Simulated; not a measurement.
# O2LiCr, r2SCAN: a self-consistent calculation at fixed positions

Program: an electronic-structure code (development build), plane waves with its own PAW datasets. The cell is a slab in vacuum. It was generated, and needn't be a real material.

## Input

Lengths are in Å, energies in eV and positions fractional. Keys for the starting density, mixing and convergence are left out.

```yaml
crystal:
  lattice:
    - [5.327268, 0.0, 0.0]
    - [-0.292286, 2.841067, 0.0]
    - [0.0, 0.0, 14.773544]
  atoms:
    - { symbol: O, position: [0.595761, 0.917413, 0.116951] }
    - { symbol: O, position: [0.132584, 0.413411, 0.125144] }
    - { symbol: Li, position: [0.959091, 0.888603, 0.040457] }
    - { symbol: Cr, position: [0.457651, 0.391806, 0.041261] }
kpoints:
  mp_grid: { grid: [4, 6, 1], shift: [0.0, 0.5, 0.0] }
magnetization:
  spin_polarized: false
scf:
  occupations: { method: gaussian, width: 0.0269 }
  lower_state_search: "off"
hamiltonian:
  pseudopotentials: { kind: paw }
  xc: r2scan
basis:
  ecutwfc: 500
```

## Result

- Free energy: -4719.7361 eV per cell, -1179.9340 eV per atom (its zero depends on the PAW datasets)
- Energy extrapolated to zero smearing: -4719.7339 eV per cell
- Valence electrons: 29
- k-points at the start of the run: 12
- Spin: not polarised

Electrons near each atom are the smooth valence density's integral over a sphere (radii in Å: O 0.95, Li 1.40, Cr 1.40). The spheres may overlap, only waves up to 11 Å⁻¹ are summed, and the values aren't ionic charges.

| Atom | Electrons |
|---|---|
| O 1 | 5.49 |
| O 2 | 5.37 |
| Li 3 | 2.80 |
| Cr 4 | 13.30 |

Long-wave Fourier components of the smooth valence density, as the integral over the cell of the density times exp(-iG·r), in electrons:

| h k l | d, Å | Re | Im |
|---|---|---|---|
| 0 0 1 | 14.774 | 24.5 | -12.5 |
| 0 0 2 | 7.387 | 13.8 | -19.2 |
| 1 0 0 | 5.299 | -10.1 | -3.55 |
| 1 0 1 | 4.988 | -11.0 | -0.35 |
| 1 0 -1 | 4.988 | -8.07 | -5.66 |
| 0 0 3 | 4.925 | 2.78 | -18.0 |
| 1 0 2 | 4.306 | -10.1 | 3.15 |
| 1 0 -2 | 4.306 | -5.83 | -6.68 |
| 0 0 4 | 3.693 | -3.50 | -11.7 |
| 1 0 3 | 3.607 | -7.56 | 5.76 |
| 1 0 -3 | 3.607 | -3.79 | -7.04 |
| 1 0 4 | 3.030 | -4.31 | 6.66 |
| 1 0 -4 | 3.030 | -1.89 | -7.04 |
| 0 0 5 | 2.955 | -3.97 | -5.43 |

This state isn't known to be the ground state. Spin polarisation was switched off, and a magnetic state may lie much lower.
